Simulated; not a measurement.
# Be2Na, r2SCAN: a self-consistent calculation at fixed positions

Program: an electronic-structure code (development build), plane waves with its own PAW datasets. The cell is a known structure type with other elements put in, at an estimated volume. It was generated, and needn't be a real material.

## Input

Lengths are in Å, energies in eV and positions fractional. Keys for the starting density, mixing and convergence are left out.

```yaml
crystal:
  lattice:
    - [0.0, 2.802874, 2.802874]
    - [2.802874, 0.0, 2.802874]
    - [2.802874, 2.802874, 0.0]
  atoms:
    - { symbol: Be, position: [0.25, 0.25, 0.25] }
    - { symbol: Be, position: [0.75, 0.75, 0.75] }
    - { symbol: Na, position: [0.0, 0.0, 0.0] }
kpoints:
  mp_grid: { grid: [6, 6, 6], shift: [0.0, 0.0, 0.0] }
magnetization:
  spin_polarized: false
scf:
  occupations: { method: methfessel_paxton, width: 0.0585 }
  lower_state_search: "off"
hamiltonian:
  pseudopotentials: { kind: paw }
  xc: r2scan
basis:
  ecutwfc: 500
```

## Result

- Free energy: -1670.1923 eV per cell, -556.7308 eV per atom (its zero depends on the PAW datasets)
- Energy extrapolated to zero smearing: -1670.1922 eV per cell
- Valence electrons: 13
- k-points at the start of the run: 16
- Spin: not polarised

Electrons near each atom are the smooth valence density's integral over a sphere (radii in Å: Be 1.31, Na 1.40). The spheres may overlap, only waves up to 11 Å⁻¹ are summed, and the values aren't ionic charges.

| Atom | Electrons |
|---|---|
| Be 1 | 1.45 |
| Be 2 | 1.45 |
| Na 3 | 8.83 |

Long-wave Fourier components of the smooth valence density, as its integral over the cell times exp(-iG·r), in electrons:

| h k l | d, Å | Re | Im |
|---|---|---|---|
| 0 0 1 | 3.236 | 6.79 | 0.00 |
| 0 1 0 | 3.236 | 6.79 | 0.00 |
| 1 0 0 | 3.236 | 6.79 | 0.00 |
| 1 1 1 | 3.236 | 6.79 | 0.00 |
| 0 1 1 | 2.803 | 5.76 | 0.00 |
| 1 0 1 | 2.803 | 5.76 | 0.00 |
| 1 1 0 | 2.803 | 5.76 | 0.00 |
| 0 1 -1 | 1.982 | 5.27 | 0.00 |
| 1 0 -1 | 1.982 | 5.27 | 0.00 |
| 1 1 2 | 1.982 | 5.27 | 0.00 |
| 1 2 1 | 1.982 | 5.27 | 0.00 |
| 1 -1 0 | 1.982 | 5.27 | 0.00 |
| 2 1 1 | 1.982 | 5.27 | 0.00 |
| 0 1 2 | 1.690 | 4.60 | 0.00 |

This state isn't known to be the ground state.
